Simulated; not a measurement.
# RbO2Yb, PBEsol: a self-consistent calculation at fixed positions

Program: an electronic-structure code (development build), plane waves with its own PAW datasets. The cell is strained, with displaced atoms. It was generated, and needn't be a real material.

## Input

Lengths are in Å, energies in eV and positions fractional. Keys for the starting density, mixing and convergence are left out.

```yaml
crystal:
  lattice:
    - [1.749597, 3.002169, -0.064086]
    - [-1.625965, 2.93079, -0.093578]
    - [0.014255, -2.148853, 6.63796]
  atoms:
    - { symbol: Rb, position: [0.017187, 0.958309, 0.998269] }
    - { symbol: O, position: [0.264395, 0.157018, 0.660331] }
    - { symbol: O, position: [0.813738, 0.743884, 0.337072] }
    - { symbol: Yb, position: [0.468926, 0.470761, 0.525818] }
kpoints:
  mp_grid: { grid: [6, 6, 3], shift: [0.5, 0.0, 0.5] }
magnetization:
  spin_polarized: false
scf:
  occupations: { method: fermi_dirac }
  lower_state_search: "off"
hamiltonian:
  pseudopotentials: { kind: paw }
  xc: pbesol
basis:
  ecutwfc: 420
```

## Result

- Free energy: -18019.0391 eV per cell, -4504.7598 eV per atom (its zero depends on the PAW datasets)
- Energy extrapolated to zero smearing: -18018.9206 eV per cell
- Valence electrons: 45
- k-points at the start of the run: 54
- Spin: not polarised

Electrons near each atom are the smooth valence density's integral over a sphere (radii in Å: Rb 1.40, O 0.95, Yb 1.40). The spheres may overlap, only waves up to 11 Å⁻¹ are summed, and the values aren't ionic charges.

| Atom | Electrons |
|---|---|
| Rb 1 | 7.51 |
| O 2 | 5.75 |
| O 3 | 5.61 |
| Yb 4 | 22.50 |

Long-wave Fourier components of the smooth valence density, as its integral over the cell times exp(-iG·r), in electrons:

| h k l | d, Å | Re | Im |
|---|---|---|---|
| 0 0 1 | 6.578 | -20.2 | 3.48 |
| 0 0 2 | 3.289 | 16.6 | -5.47 |
| 1 1 -1 | 2.952 | -8.69 | -7.67 |
| 1 0 0 | 2.948 | -10.5 | -3.93 |
| 1 0 -1 | 2.866 | 10.9 | 7.15 |
| 0 1 0 | 2.832 | -9.52 | -1.18 |
| 1 1 0 | 2.796 | 10.4 | 5.86 |
| 0 1 -1 | 2.795 | 10.4 | 3.76 |
| 1 1 -2 | 2.601 | 21.1 | 10.4 |
| 1 0 1 | 2.543 | 23.9 | -1.28 |
| 0 1 1 | 2.442 | 22.1 | 2.79 |
| 1 0 -2 | 2.393 | -3.40 | -8.91 |
| 0 1 -2 | 2.373 | -4.13 | -4.49 |
| 1 1 1 | 2.311 | -4.67 | -2.05 |

This state isn't known to be the ground state.
